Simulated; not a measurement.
# Li3CaPb2, r2SCAN: a self-consistent calculation at fixed positions

Program: an electronic-structure code (development build), plane waves with its own PAW datasets. The cell is a known structure type with other elements put in, at an estimated volume, with no exact symmetry. It was generated, and needn't be a real material.

## Input

Lengths are in Å, energies in eV and positions fractional. Keys for the starting density, mixing and convergence are left out.

```yaml
crystal:
  lattice:
    - [2.34670251, 4.06735259, -0.00180019]
    - [-2.35211112, 4.07047453, -0.00276009]
    - [0.00153383, -0.00420748, 7.50573687]
  atoms:
    - { symbol: Li, position: [0.352585, 0.341462, 0.647634] }
    - { symbol: Li, position: [0.676963, 0.669439, 0.35888] }
    - { symbol: Li, position: [0.008265, 0.996862, 0.520495] }
    - { symbol: Ca, position: [0.057196, 0.944919, 0.053413] }
    - { symbol: Pb, position: [0.272468, 0.353081, 0.287883] }
    - { symbol: Pb, position: [0.728203, 0.610036, 0.750151] }
kpoints:
  mp_grid: { grid: [5, 5, 3], shift: [0.0, 0.5, 0.0] }
magnetization:
  spin_polarized: false
scf:
  occupations: { method: fermi_dirac }
  lower_state_search: "off"
hamiltonian:
  pseudopotentials: { kind: paw }
  xc: r2scan
basis:
  ecutwfc: 500
```

## Result

- Free energy: -26280.7168 eV per cell, -4380.1195 eV per atom (its zero depends on the PAW datasets)
- Energy extrapolated to zero smearing: -26280.6619 eV per cell
- Valence electrons: 47
- k-points at the start of the run: 38
- Spin: not polarised

Electrons near each atom are the smooth valence density's integral over a sphere (radii in Å: Li 1.40, Ca 1.40, Pb 1.40). The spheres may overlap, only waves up to 11 Å⁻¹ are summed, and the values aren't ionic charges.

| Atom | Electrons |
|---|---|
| Li 1 | 2.78 |
| Li 2 | 2.82 |
| Li 3 | 2.56 |
| Ca 4 | 8.36 |
| Pb 5 | 12.20 |
| Pb 6 | 12.08 |

Long-wave Fourier components of the smooth valence density, as its integral over the cell times exp(-iG·r), in electrons:

| h k l | d, Å | Re | Im |
|---|---|---|---|
| 0 0 1 | 7.506 | -0.63 | -2.17 |
| 0 1 0 | 4.072 | -7.05 | 0.89 |
| 1 1 0 | 4.069 | -4.99 | -1.25 |
| 1 0 0 | 4.067 | 3.65 | -2.36 |
| 0 0 2 | 3.753 | -11.3 | -0.29 |
| 0 1 -1 | 3.580 | 15.2 | 6.99 |
| 1 1 -1 | 3.579 | -4.20 | -1.51 |
| 0 1 1 | 3.578 | -2.91 | 0.11 |
| 1 0 -1 | 3.576 | 20.5 | 1.87 |
| 1 1 1 | 3.575 | 17.3 | -1.63 |
| 1 0 1 | 3.575 | -10.1 | -2.09 |
| 0 1 -2 | 2.761 | 14.1 | 7.21 |
| 1 1 -2 | 2.760 | 13.2 | 7.47 |
| 1 0 -2 | 2.758 | 8.66 | 1.52 |

This state isn't known to be the ground state.
